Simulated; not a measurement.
# Cs2Se6Y2Cd2, PBE: a self-consistent calculation at fixed positions

Program: an electronic-structure code (development build), plane waves with its own PAW datasets. The cell is a known structure type with other elements put in, then strained and with its atoms displaced. It was generated, and needn't be a real material.

## Input

Lengths are in Å, energies in eV and positions fractional. Keys for the starting density, mixing and convergence are left out.

```yaml
crystal:
  lattice:
    - [4.205199, -0.011689, 0.000171]
    - [2.12492, -8.06123, 0.093515]
    - [-0.000451, 0.129126, -11.273066]
  atoms:
    - { symbol: Cs, position: [0.731671, 0.487095, 0.741301] }
    - { symbol: Cs, position: [0.349709, 0.452197, 0.23612] }
    - { symbol: Se, position: [0.303972, 0.252702, 0.944835] }
    - { symbol: Se, position: [0.6593, 0.732789, 0.443881] }
    - { symbol: Se, position: [0.638683, 0.732663, 0.068819] }
    - { symbol: Se, position: [0.459821, 0.244829, 0.549367] }
    - { symbol: "Y", position: [0.967168, 0.028742, 0.030096] }
    - { symbol: "Y", position: [0.002872, 0.981627, 0.511788] }
    - { symbol: Se, position: [0.075708, 0.893221, 0.801082] }
    - { symbol: Se, position: [0.880576, 0.086172, 0.246275] }
    - { symbol: Cd, position: [0.511816, 0.076046, 0.735781] }
    - { symbol: Cd, position: [0.508186, 0.935566, 0.235286] }
kpoints:
  mp_grid: { grid: [5, 3, 2], shift: [0.5, 0.0, 0.0] }
magnetization:
  spin_polarized: false
scf:
  occupations: { method: fermi_dirac }
  lower_state_search: "off"
hamiltonian:
  pseudopotentials: { kind: paw }
  xc: pbe
basis:
  ecutwfc: 420
```

## Result

- Free energy: -68375.3993 eV per cell, -5697.9499 eV per atom (its zero depends on the PAW datasets)
- Energy extrapolated to zero smearing: -68375.3992 eV per cell
- Valence electrons: 176
- k-points at the start of the run: 16
- Spin: not polarised

Electrons near each atom are the smooth valence density's integral over a sphere (radii in Å: Cs 1.40, Se 1.40, Y 1.40, Cd 1.40). The spheres may overlap, only waves up to 11 Å⁻¹ are summed, and the values aren't ionic charges.

| Atom | Electrons |
|---|---|
| Cs 1 | 6.69 |
| Cs 2 | 6.70 |
| Se 3 | 15.04 |
| Se 4 | 14.96 |
| Se 5 | 15.02 |
| Se 6 | 15.06 |
| Y 7 | 8.91 |
| Y 8 | 8.71 |
| Se 9 | 15.04 |
| Se 10 | 15.47 |
| Cd 11 | 18.83 |
| Cd 12 | 19.09 |

Long-wave Fourier components of the smooth valence density, as its integral over the cell times exp(-iG·r), in electrons:

| h k l | d, Å | Re | Im |
|---|---|---|---|
| 0 0 1 | 11.271 | 4.87 | -3.76 |
| 0 1 0 | 8.054 | 59.8 | -3.12 |
| 0 1 -1 | 6.625 | -15.1 | 3.24 |
| 0 1 1 | 6.482 | 21.0 | -1.10 |
| 0 0 2 | 5.635 | -13.6 | -5.41 |
| 0 1 -2 | 4.668 | -22.6 | 2.73 |
| 0 1 2 | 4.568 | -30.4 | -1.77 |
| 1 1 0 | 4.074 | -21.5 | 8.20 |
| 1 0 0 | 4.063 | -32.4 | 12.4 |
| 0 2 0 | 4.027 | -0.37 | -3.71 |
| 1 1 -1 | 3.839 | 13.8 | -9.77 |
| 1 0 1 | 3.830 | 28.5 | -6.82 |
| 1 1 1 | 3.825 | -18.4 | -7.13 |
| 0 2 -1 | 3.820 | 1.27 | 6.91 |

This state isn't known to be the ground state.
